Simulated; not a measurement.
# In2Cl5Br, a composed functional: a self-consistent calculation at fixed positions

Program: an electronic-structure code (development build), plane waves with its own PAW datasets. The cell is a crystal's, with a point defect. It was generated, and needn't be a real material.

## Input

Lengths are in Å, energies in eV and positions fractional. Keys for the starting density, mixing and convergence are left out.

```yaml
crystal:
  lattice:
    - [3.276031, 5.956349, 0.156337]
    - [3.298965, -5.969615, -0.163467]
    - [2.160391, -0.175369, -5.867219]
  atoms:
    - { symbol: In, position: [0.123817, 0.785693, 0.516068] }
    - { symbol: In, position: [0.866555, 0.161816, 0.482496] }
    - { symbol: Cl, position: [0.571931, 0.934663, 0.28389] }
    - { symbol: Cl, position: [0.066401, 0.398209, 0.727566] }
    - { symbol: Br, position: [0.411955, 0.0635, 0.773138] }
    - { symbol: Cl, position: [0.945065, 0.59644, 0.259441] }
    - { symbol: Cl, position: [0.787686, 0.779283, 0.731745] }
    - { symbol: Cl, position: [0.231544, 0.227081, 0.2812] }
kpoints:
  mp_grid: { grid: [3, 4, 3], shift: [0.5, 0.0, 0.5] }
magnetization:
  spin_polarized: false
scf:
  occupations: { method: fermi_dirac }
  lower_state_search: "off"
hamiltonian:
  pseudopotentials: { kind: paw }
  xc:
    exchange: { pbe: { weight: 1.0, kappa: 1.012, mu: 0.1137 } }
    correlation: lyp
total_charge: 1
basis:
  ecutwfc: 420
```

## Result

- Free energy: -19031.4409 eV per cell, -2378.9301 eV per atom (its zero depends on the PAW datasets)
- Energy extrapolated to zero smearing: -19031.3296 eV per cell
- Valence electrons: 67
- k-points at the start of the run: 19
- Spin: not polarised

Electrons near each atom are the smooth valence density's integral over a sphere (radii in Å: In 1.40, Cl 1.28, Br 1.40). The spheres may overlap, only waves up to 11 Å⁻¹ are summed, and the values aren't ionic charges.

| Atom | Electrons |
|---|---|
| In 1 | 11.37 |
| In 2 | 11.40 |
| Cl 3 | 6.09 |
| Cl 4 | 6.16 |
| Br 5 | 5.79 |
| Cl 6 | 6.16 |
| Cl 7 | 6.16 |
| Cl 8 | 6.13 |

Long-wave Fourier components of the smooth valence density, as its integral over the cell times exp(-iG·r), in electrons:

| h k l | d, Å | Re | Im |
|---|---|---|---|
| 1 -1 0 | 5.956 | -10.2 | 1.02 |
| 0 0 1 | 5.858 | -24.8 | -0.35 |
| 1 0 0 | 5.512 | 17.4 | -0.36 |
| 0 1 0 | 5.442 | 10.5 | 1.33 |
| 0 1 1 | 4.873 | -9.35 | -1.61 |
| 1 0 1 | 4.743 | -14.5 | 0.42 |
| 1 -1 -1 | 4.298 | 5.97 | -3.55 |
| 1 -1 1 | 4.064 | 7.50 | -1.67 |
| 1 0 -1 | 3.543 | -12.2 | -1.51 |
| 0 1 -1 | 3.456 | -4.15 | -0.57 |
| 2 -1 0 | 3.362 | -14.0 | 1.03 |
| 1 -2 0 | 3.315 | -16.5 | 5.24 |
| 1 1 1 | 3.229 | -12.7 | -2.22 |
| 1 -2 -1 | 3.225 | -6.50 | -5.68 |

This state isn't known to be the ground state.
